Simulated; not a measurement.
# CClOH2, r2SCAN: a self-consistent calculation at fixed positions

Program: an electronic-structure code (development build), plane waves with its own PAW datasets. The system is an isolated atom, molecule or cluster in a periodic box.

## Input

Lengths are in Å, energies in eV and positions fractional. Keys for the starting density, mixing and convergence are left out.

```yaml
crystal:
  lattice:
    - [13.740048, 0.0, 0.0]
    - [0.0, 13.740048, 0.0]
    - [0.0, 0.0, 13.740048]
  atoms:
    - { symbol: C, position: [0.5, 0.5, 0.5] }
    - { symbol: Cl, position: [0.603054638, 0.5, 0.571492148] }
    - { symbol: O, position: [0.419937593, 0.5, 0.555541735] }
    - { symbol: H, position: [0.417326452, 0.5, 0.626089979] }
    - { symbol: H, position: [0.352942399, 0.5, 0.533281531] }
kpoints:
  mp_grid: { grid: [1, 1, 1], shift: [0.0, 0.0, 0.0] }
magnetization:
  spin_polarized: false
scf:
  occupations: { method: gaussian, width: 0.1941 }
  lower_state_search: "off"
hamiltonian:
  pseudopotentials: { kind: paw }
  xc: r2scan
basis:
  ecutwfc: 500
```

## Result

- Free energy: -1929.3287 eV per cell, -385.8657 eV per atom (its zero depends on the PAW datasets)
- Energy extrapolated to zero smearing: -1929.2738 eV per cell
- Valence electrons: 19
- k-points at the start of the run: 1
- Spin: not polarised

Electrons near each atom are the smooth valence density's integral over a sphere (radii in Å: C 1.06, Cl 1.28, O 0.95, H 0.66). The spheres may overlap, only waves up to 11 Å⁻¹ are summed, and the values aren't ionic charges.

| Atom | Electrons |
|---|---|
| C 1 | 4.32 |
| Cl 2 | 6.40 |
| O 3 | 6.24 |
| H 4 | 1.03 |
| H 5 | 1.01 |

Long-wave Fourier components of the smooth valence density, as its integral over the cell times exp(-iG·r), in electrons:

| h k l | d, Å | Re | Im |
|---|---|---|---|
| 0 0 1 | 13.740 | -17.2 | 5.59 |
| 0 1 0 | 13.740 | -18.4 | 0.00 |
| 1 0 0 | 13.740 | -16.0 | 0.39 |
| 0 1 1 | 9.716 | 16.7 | -5.43 |
| 0 1 -1 | 9.716 | 16.7 | 5.43 |
| 1 0 1 | 9.716 | 14.1 | -4.67 |
| 1 0 -1 | 9.716 | 14.9 | 4.30 |
| 1 1 0 | 9.716 | 15.6 | -0.30 |
| 1 -1 0 | 9.716 | 15.6 | -0.30 |
| 1 1 1 | 7.933 | -13.7 | 4.49 |
| 1 1 -1 | 7.933 | -14.5 | -4.25 |
| 1 -1 1 | 7.933 | -13.7 | 4.49 |
| 1 -1 -1 | 7.933 | -14.5 | -4.25 |
| 0 0 2 | 6.870 | 12.5 | -9.24 |

This state isn't known to be the ground state.
